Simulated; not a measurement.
# Cu2Cr4Se8, PBE: a self-consistent calculation at fixed positions

Program: an electronic-structure code (development build), plane waves with its own PAW datasets. The cell is strained, with displaced atoms. It was generated, and needn't be a real material.

## Input

Lengths are in Å, energies in eV and positions fractional. Keys for the starting density, mixing and convergence are left out.

```yaml
crystal:
  lattice:
    - [0.015665, 5.140534, 5.140364]
    - [5.15373, -0.001864, 5.157892]
    - [5.149875, 5.154207, 0.001992]
  atoms:
    - { symbol: Cu, position: [0.092571, 0.161577, 0.100473] }
    - { symbol: Cu, position: [0.872161, 0.842196, 0.897845] }
    - { symbol: Cr, position: [0.517069, 0.463614, 0.52141] }
    - { symbol: Cr, position: [0.011815, 0.509399, 0.488697] }
    - { symbol: Cr, position: [0.546133, 0.458993, 0.035718] }
    - { symbol: Cr, position: [0.529832, 0.028255, 0.464007] }
    - { symbol: Se, position: [0.229286, 0.264775, 0.251938] }
    - { symbol: Se, position: [0.282926, 0.808818, 0.716418] }
    - { symbol: Se, position: [0.238058, 0.307251, 0.721726] }
    - { symbol: Se, position: [0.735007, 0.281576, 0.746891] }
    - { symbol: Se, position: [0.705489, 0.23262, 0.308628] }
    - { symbol: Se, position: [0.747548, 0.786617, 0.704154] }
    - { symbol: Se, position: [0.258053, 0.69549, 0.285849] }
    - { symbol: Se, position: [0.69116, 0.754634, 0.263173] }
kpoints:
  mp_grid: { grid: [3, 3, 3], shift: [0.5, 0.5, 0.5] }
magnetization:
  spin_polarized: false
scf:
  occupations: { method: fermi_dirac }
  lower_state_search: "off"
hamiltonian:
  pseudopotentials: { kind: paw }
  xc: pbe
basis:
  ecutwfc: 420
```

## Result

- Free energy: -70513.1524 eV per cell, -5036.6537 eV per atom (its zero depends on the PAW datasets)
- Energy extrapolated to zero smearing: -70512.8400 eV per cell
- Valence electrons: 222
- k-points at the start of the run: 14
- Spin: not polarised

Electrons near each atom are the smooth valence density's integral over a sphere (radii in Å: Cu 1.40, Cr 1.40, Se 1.40). The spheres may overlap, only waves up to 11 Å⁻¹ are summed, and the values aren't ionic charges.

| Atom | Electrons |
|---|---|
| Cu 1 | 18.66 |
| Cu 2 | 18.73 |
| Cr 3 | 13.77 |
| Cr 4 | 13.55 |
| Cr 5 | 13.30 |
| Cr 6 | 14.08 |
| Se 7 | 15.06 |
| Se 8 | 14.98 |
| Se 9 | 15.28 |
| Se 10 | 15.20 |
| Se 11 | 15.89 |
| Se 12 | 15.18 |
| Se 13 | 15.18 |
| Se 14 | 15.19 |

Long-wave Fourier components of the smooth valence density, as its integral over the cell times exp(-iG·r), in electrons:

| h k l | d, Å | Re | Im |
|---|---|---|---|
| 0 1 0 | 5.952 | -8.94 | -8.42 |
| 1 1 1 | 5.949 | 3.26 | -9.21 |
| 0 0 1 | 5.946 | -16.0 | -4.34 |
| 1 0 0 | 5.925 | -8.60 | 8.10 |
| 1 0 1 | 5.148 | 9.65 | 7.10 |
| 1 1 0 | 5.148 | -5.68 | 8.48 |
| 0 1 1 | 5.144 | -2.31 | 1.80 |
| 0 1 -1 | 3.646 | 29.5 | -5.28 |
| 1 2 1 | 3.646 | -28.0 | 5.41 |
| 1 1 2 | 3.643 | -31.9 | 5.36 |
| 2 1 1 | 3.635 | -28.8 | -7.63 |
| 1 -1 0 | 3.635 | 26.4 | 7.61 |
| 1 0 -1 | 3.632 | 34.3 | -3.41 |
| 1 2 0 | 3.109 | -33.4 | -10.3 |

This state isn't known to be the ground state.
